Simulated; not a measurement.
# Re2P8O4Li2, a composed functional: a self-consistent calculation at fixed positions

Program: an electronic-structure code (development build), plane waves with its own PAW datasets. The cell is a known structure type with other elements put in, at an estimated volume. It was generated, and needn't be a real material.

## Input

Lengths are in Å, energies in eV and positions fractional. Keys for the starting density, mixing and convergence are left out.

```yaml
crystal:
  lattice:
    - [5.26837792, 0.0, 0.0]
    - [0.0, 5.26837792, 0.0]
    - [0.0, 0.0, 9.89701681]
  atoms:
    - { symbol: Re, position: [0.0, 0.5, 0.77478] }
    - { symbol: Re, position: [0.5, 0.0, 0.22522] }
    - { symbol: P, position: [0.2239, 0.2761, 0.2565] }
    - { symbol: P, position: [0.2761, 0.7761, 0.7435] }
    - { symbol: P, position: [0.7761, 0.7239, 0.2565] }
    - { symbol: P, position: [0.7239, 0.2239, 0.7435] }
    - { symbol: P, position: [0.1851, 0.3149, 0.5975] }
    - { symbol: P, position: [0.3149, 0.8149, 0.4025] }
    - { symbol: P, position: [0.8149, 0.6851, 0.5975] }
    - { symbol: P, position: [0.6851, 0.1851, 0.4025] }
    - { symbol: O, position: [0.1926, 0.3074, 0.896] }
    - { symbol: O, position: [0.3074, 0.8074, 0.104] }
    - { symbol: O, position: [0.8074, 0.6926, 0.896] }
    - { symbol: O, position: [0.6926, 0.1926, 0.104] }
    - { symbol: Li, position: [0.0, 0.5, 0.4148] }
    - { symbol: Li, position: [0.5, 0.0, 0.5852] }
kpoints:
  mp_grid: { grid: [4, 4, 2], shift: [0.5, 0.5, 0.5] }
magnetization:
  spin_polarized: false
scf:
  occupations: { method: fermi_dirac }
  lower_state_search: "off"
hamiltonian:
  pseudopotentials: { kind: paw }
  xc: { exchange: { rpbe: 0.67, slater: 0.33 }, correlation: lyp }
basis:
  ecutwfc: 420
```

## Result

- Free energy: -30087.5075 eV per cell, -1880.4692 eV per atom (its zero depends on the PAW datasets)
- Energy extrapolated to zero smearing: -30087.3662 eV per cell
- Valence electrons: 100
- k-points at the start of the run: 3
- Spin: not polarised

Electrons near each atom are the smooth valence density's integral over a sphere (radii in Å: Re 1.40, P 1.39, O 0.95, Li 1.40). The spheres may overlap, only waves up to 11 Å⁻¹ are summed, and the values aren't ionic charges.

| Atom | Electrons |
|---|---|
| Re 1 | 15.11 |
| Re 2 | 15.11 |
| P 3 | 4.64 |
| P 4 | 4.64 |
| P 5 | 4.64 |
| P 6 | 4.64 |
| P 7 | 4.53 |
| P 8 | 4.53 |
| P 9 | 4.53 |
| P 10 | 4.53 |
| O 11 | 5.49 |
| O 12 | 5.49 |
| O 13 | 5.49 |
| O 14 | 5.49 |
| Li 15 | 3.81 |
| Li 16 | 3.81 |

Long-wave Fourier components of the smooth valence density, as its integral over the cell times exp(-iG·r), in electrons:

| h k l | d, Å | Re | Im |
|---|---|---|---|
| 0 0 1 | 9.897 | 2.74 | 0.00 |
| 0 0 2 | 4.949 | -22.8 | 0.00 |
| 0 1 1 | 4.651 | 0.00 | -25.4 |
| 0 1 -1 | 4.651 | 0.00 | 25.4 |
| 1 0 1 | 4.651 | 0.00 | 25.4 |
| 1 0 -1 | 4.651 | 0.00 | -25.4 |
| 1 1 0 | 3.725 | -28.4 | 0.00 |
| 1 -1 0 | 3.725 | -28.4 | 0.00 |
| 0 1 2 | 3.607 | 0.00 | -12.6 |
| 0 1 -2 | 3.607 | 0.00 | 12.6 |
| 1 0 2 | 3.607 | 0.00 | 12.6 |
| 1 0 -2 | 3.607 | 0.00 | -12.6 |
| 1 1 1 | 3.486 | 0.21 | -5.82 |
| 1 1 -1 | 3.486 | 0.21 | 5.82 |

This state isn't known to be the ground state.
